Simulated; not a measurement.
# Pb2Ag2Br2O2, PBE: a self-consistent calculation at fixed positions

Program: an electronic-structure code (development build), plane waves with its own PAW datasets. The cell is strained, with displaced atoms. It was generated, and needn't be a real material.

## Input

Lengths are in Å, energies in eV and positions fractional. Keys for the starting density, mixing and convergence are left out.

```yaml
crystal:
  lattice:
    - [3.880471, -0.037687, 0.104928]
    - [-0.037687, 3.81543, 0.018246]
    - [0.291774, 0.050737, 10.852971]
  atoms:
    - { symbol: Pb, position: [0.284946, 0.248171, 0.903939] }
    - { symbol: Pb, position: [0.702233, 0.761703, 0.105669] }
    - { symbol: Ag, position: [0.222308, 0.215945, 0.334631] }
    - { symbol: Ag, position: [0.790177, 0.748012, 0.656002] }
    - { symbol: Br, position: [0.274014, 0.287124, 0.593341] }
    - { symbol: Br, position: [0.78097, 0.79295, 0.405856] }
    - { symbol: O, position: [0.717758, 0.247703, 0.000582] }
    - { symbol: O, position: [0.259156, 0.756359, 0.993637] }
kpoints:
  mp_grid: { grid: [5, 5, 2], shift: [0.0, 0.5, 0.0] }
magnetization:
  spin_polarized: false
scf:
  occupations: { method: fermi_dirac }
  lower_state_search: "off"
hamiltonian:
  pseudopotentials: { kind: paw }
  xc: pbe
basis:
  ecutwfc: 420
```

## Result

- Free energy: -45692.6782 eV per cell, -5711.5848 eV per atom (its zero depends on the PAW datasets)
- Energy extrapolated to zero smearing: -45692.6771 eV per cell
- Valence electrons: 92
- k-points at the start of the run: 26
- Spin: not polarised

Electrons near each atom are the smooth valence density's integral over a sphere (radii in Å: Pb 1.40, Ag 1.40, Br 1.40, O 0.95). The spheres may overlap, only waves up to 11 Å⁻¹ are summed, and the values aren't ionic charges.

| Atom | Electrons |
|---|---|
| Pb 1 | 12.32 |
| Pb 2 | 12.14 |
| Ag 3 | 17.99 |
| Ag 4 | 17.94 |
| Br 5 | 6.15 |
| Br 6 | 6.21 |
| O 7 | 5.78 |
| O 8 | 5.77 |

Long-wave Fourier components of the smooth valence density, as its integral over the cell times exp(-iG·r), in electrons:

| h k l | d, Å | Re | Im |
|---|---|---|---|
| 0 0 1 | 10.841 | 2.60 | -1.00 |
| 0 0 2 | 5.420 | 7.45 | -0.79 |
| 1 0 0 | 3.876 | 0.35 | -0.59 |
| 0 1 0 | 3.815 | 4.10 | 0.26 |
| 1 0 1 | 3.714 | -17.1 | -0.48 |
| 0 0 3 | 3.614 | 33.6 | 3.59 |
| 0 1 1 | 3.610 | -9.90 | -5.33 |
| 1 0 -1 | 3.588 | 0.53 | -1.69 |
| 0 1 -1 | 3.587 | 8.50 | 2.97 |
| 1 0 2 | 3.236 | 28.1 | 1.08 |
| 0 1 2 | 3.135 | 31.4 | 3.83 |
| 0 1 -2 | 3.105 | -32.9 | -3.24 |
| 1 0 -2 | 3.075 | -36.4 | -0.17 |
| 1 -1 0 | 2.746 | 32.5 | -3.01 |

This state isn't known to be the ground state.
